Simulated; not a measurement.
# Ag2Gd2, r2SCAN +U: a self-consistent calculation at fixed positions

Program: an electronic-structure code (development build), plane waves with its own PAW datasets. The cell matches entry 1509359 of the Crystallography Open Database, at 0.989 times its volume per atom.

## Input

Lengths are in Å, energies in eV and positions fractional. Keys for the starting density, mixing and convergence are left out.

```yaml
crystal:
  lattice:
    - [3.64000422, 0.0, 0.0]
    - [0.0, 7.28000843, 0.0]
    - [0.0, 0.0, 3.64000422]
  atoms:
    - { symbol: Ag, position: [0.0, 0.0, 0.0] }
    - { symbol: Ag, position: [0.0, 0.5, 0.0] }
    - { symbol: Gd, position: [0.5, 0.25, 0.5] }
    - { symbol: Gd, position: [0.5, 0.75, 0.5] }
kpoints:
  mp_grid: { grid: [5, 3, 5], shift: [0.5, 0.5, 0.5] }
magnetization:
  spin_polarized: true
scf:
  occupations: { method: fermi_dirac }
hamiltonian:
  pseudopotentials: { kind: paw }
  xc: r2scan
  hubbard:
    projectors: all-electron-ortho-atomic
    sites: [{ species: Gd, l: f, u_eff: 4.24 }]
basis:
  ecutwfc: 500
```

## Result

- Free energy: -33901.2726 eV per cell, -8475.3182 eV per atom (its zero depends on the PAW datasets)
- Energy extrapolated to zero smearing: -33901.2213 eV per cell
- Valence electrons: 74
- k-points at the start of the run: 12
- Spin: collinear
- Total spin moment of the cell: about 15.6 μB

Electrons near each atom are the smooth valence density's integral over a sphere (radii in Å: Ag 1.40, Gd 1.40). The spheres may overlap, only waves up to 11 Å⁻¹ are summed, and the values aren't ionic charges. The spin moments are the program's own, from other spheres that don't overlap.

| Atom | Electrons | Spin moment, μB |
|---|---|---|
| Ag 1 | 18.15 | 0.07 |
| Ag 2 | 18.15 | 0.07 |
| Gd 3 | 15.68 | 7.37 |
| Gd 4 | 15.68 | 7.37 |

Long-wave Fourier components of the smooth valence density, as its integral over the cell times exp(-iG·r), in electrons:

| h k l | d, Å | Re | Im |
|---|---|---|---|
| 0 0 1 | 3.640 | 4.63 | 0.00 |
| 1 0 0 | 3.640 | 4.63 | 0.00 |
| 0 2 0 | 3.640 | 4.60 | 0.00 |
| 1 0 1 | 2.574 | 40.1 | 0.00 |
| 1 0 -1 | 2.574 | 40.1 | 0.00 |
| 0 2 1 | 2.574 | 40.1 | 0.00 |
| 0 2 -1 | 2.574 | 40.1 | 0.00 |
| 1 2 0 | 2.574 | 40.1 | 0.00 |
| 1 -2 0 | 2.574 | 40.1 | 0.00 |
| 1 2 1 | 2.102 | 3.59 | 0.00 |
| 1 2 -1 | 2.102 | 3.59 | 0.00 |
| 1 -2 1 | 2.102 | 3.59 | 0.00 |
| 1 -2 -1 | 2.102 | 3.59 | 0.00 |
| 0 0 2 | 1.820 | 25.6 | 0.00 |

This state isn't known to be the ground state.
